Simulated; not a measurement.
# NaGdS2, PBE: a self-consistent calculation at fixed positions

Program: an electronic-structure code (development build), plane waves with its own PAW datasets. The cell is strained, with displaced atoms. It was generated, and needn't be a real material.

## Input

Lengths are in Å, energies in eV and positions fractional. Keys for the starting density, mixing and convergence are left out.

```yaml
crystal:
  lattice:
    - [2.055607, 3.517812, 0.004846]
    - [-2.017569, 3.495851, -0.00831]
    - [-2.00853, 1.154658, 6.713775]
  atoms:
    - { symbol: Na, position: [0.03702, 0.072008, 0.007826] }
    - { symbol: Gd, position: [0.475812, 0.951953, 0.520535] }
    - { symbol: S, position: [0.283452, 0.52772, 0.712457] }
    - { symbol: S, position: [0.714019, 0.50121, 0.258508] }
kpoints:
  mp_grid: { grid: [5, 5, 3], shift: [0.0, 0.0, 0.5] }
magnetization:
  spin_polarized: false
scf:
  occupations: { method: fermi_dirac }
  lower_state_search: "off"
hamiltonian:
  pseudopotentials: { kind: paw }
  xc: pbe
basis:
  ecutwfc: 420
```

## Result

- Free energy: -12621.8904 eV per cell, -3155.4726 eV per atom (its zero depends on the PAW datasets)
- Energy extrapolated to zero smearing: -12621.4796 eV per cell
- Valence electrons: 39
- k-points at the start of the run: 38
- Spin: not polarised

Electrons near each atom are the smooth valence density's integral over a sphere (radii in Å: Na 1.40, Gd 1.40, S 1.32). The spheres may overlap, only waves up to 11 Å⁻¹ are summed, and the values aren't ionic charges.

| Atom | Electrons |
|---|---|
| Na 1 | 8.26 |
| Gd 2 | 15.93 |
| S 3 | 5.50 |
| S 4 | 5.29 |

Long-wave Fourier components of the smooth valence density, as its integral over the cell times exp(-iG·r), in electrons:

| h k l | d, Å | Re | Im |
|---|---|---|---|
| 0 0 1 | 6.721 | -8.86 | 1.41 |
| 1 0 0 | 3.489 | -6.29 | -3.45 |
| 1 1 0 | 3.455 | -3.04 | -9.75 |
| 0 1 1 | 3.450 | -4.95 | -5.41 |
| 0 0 2 | 3.360 | 12.0 | -4.78 |
| 1 0 -1 | 3.334 | 11.9 | 2.43 |
| 0 1 0 | 3.317 | 10.8 | 0.96 |
| 1 1 1 | 3.311 | 9.67 | -1.03 |
| 1 0 1 | 2.903 | 21.6 | -1.11 |
| 1 1 -1 | 2.880 | 18.1 | 0.86 |
| 0 1 2 | 2.870 | 20.5 | -2.55 |
| 0 1 -1 | 2.654 | -1.76 | -6.60 |
| 1 0 -2 | 2.653 | -0.32 | -4.96 |
| 1 1 2 | 2.645 | -4.76 | -6.34 |

This state isn't known to be the ground state.
